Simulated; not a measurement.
# Hg2In4Se8, r2SCAN: a self-consistent calculation at fixed positions

Program: an electronic-structure code (development build), plane waves with its own PAW datasets. The cell is a known structure type with other elements put in, at an estimated volume. It was generated, and needn't be a real material.

## Input

Lengths are in Å, energies in eV and positions fractional. Keys for the starting density, mixing and convergence are left out.

```yaml
crystal:
  lattice:
    - [0.0, 5.595494, 5.595494]
    - [5.595494, 0.0, 5.595494]
    - [5.595494, 5.595494, 0.0]
  atoms:
    - { symbol: Hg, position: [0.0, 0.0, 0.0] }
    - { symbol: Hg, position: [0.25, 0.25, 0.25] }
    - { symbol: In, position: [0.625, 0.625, 0.625] }
    - { symbol: In, position: [0.125, 0.625, 0.625] }
    - { symbol: In, position: [0.625, 0.625, 0.125] }
    - { symbol: In, position: [0.625, 0.125, 0.625] }
    - { symbol: Se, position: [0.388, 0.388, 0.388] }
    - { symbol: Se, position: [0.414, 0.862, 0.862] }
    - { symbol: Se, position: [0.388, 0.388, 0.836] }
    - { symbol: Se, position: [0.862, 0.414, 0.862] }
    - { symbol: Se, position: [0.836, 0.388, 0.388] }
    - { symbol: Se, position: [0.862, 0.862, 0.862] }
    - { symbol: Se, position: [0.388, 0.836, 0.388] }
    - { symbol: Se, position: [0.862, 0.862, 0.414] }
kpoints:
  mp_grid: { grid: [3, 3, 3], shift: [0.0, 0.0, 0.0] }
magnetization:
  spin_polarized: false
scf:
  occupations: { method: cold, width: 0.0179 }
  lower_state_search: "off"
hamiltonian:
  pseudopotentials: { kind: paw }
  xc: r2scan
basis:
  ecutwfc: 500
```

## Result

- Free energy: -93935.1214 eV per cell, -6709.6515 eV per atom (its zero depends on the PAW datasets)
- Energy extrapolated to zero smearing: -93935.1214 eV per cell
- Valence electrons: 220
- k-points at the start of the run: 4
- Spin: not polarised

Electrons near each atom are the smooth valence density's integral over a sphere (radii in Å: Hg 1.40, In 1.40, Se 1.40). The spheres may overlap, only waves up to 11 Å⁻¹ are summed, and the values aren't ionic charges.

| Atom | Electrons |
|---|---|
| Hg 1 | 18.55 |
| Hg 2 | 18.55 |
| In 3 | 11.51 |
| In 4 | 11.51 |
| In 5 | 11.51 |
| In 6 | 11.51 |
| Se 7 | 15.14 |
| Se 8 | 15.14 |
| Se 9 | 15.14 |
| Se 10 | 15.14 |
| Se 11 | 15.14 |
| Se 12 | 15.14 |
| Se 13 | 15.14 |
| Se 14 | 15.14 |

Long-wave Fourier components of the smooth valence density, as the integral over the cell of the density times exp(-iG·r), in electrons:

| h k l | d, Å | Re | Im |
|---|---|---|---|
| 0 0 1 | 6.461 | -8.08 | 8.08 |
| 0 1 0 | 6.461 | -8.08 | 8.08 |
| 1 0 0 | 6.461 | -8.08 | 8.08 |
| 1 1 1 | 6.461 | -8.08 | -8.08 |
| 0 1 -1 | 3.957 | 32.6 | 0.00 |
| 1 0 -1 | 3.957 | 32.6 | 0.00 |
| 1 1 2 | 3.957 | 32.6 | 0.00 |
| 1 2 1 | 3.957 | 32.6 | 0.00 |
| 1 -1 0 | 3.957 | 32.6 | 0.00 |
| 2 1 1 | 3.957 | 32.6 | 0.00 |
| 0 1 2 | 3.374 | 22.5 | 22.5 |
| 0 2 1 | 3.374 | 22.5 | 22.5 |
| 1 0 2 | 3.374 | 22.5 | 22.5 |
| 1 1 -1 | 3.374 | 22.5 | -22.5 |

This state isn't known to be the ground state.
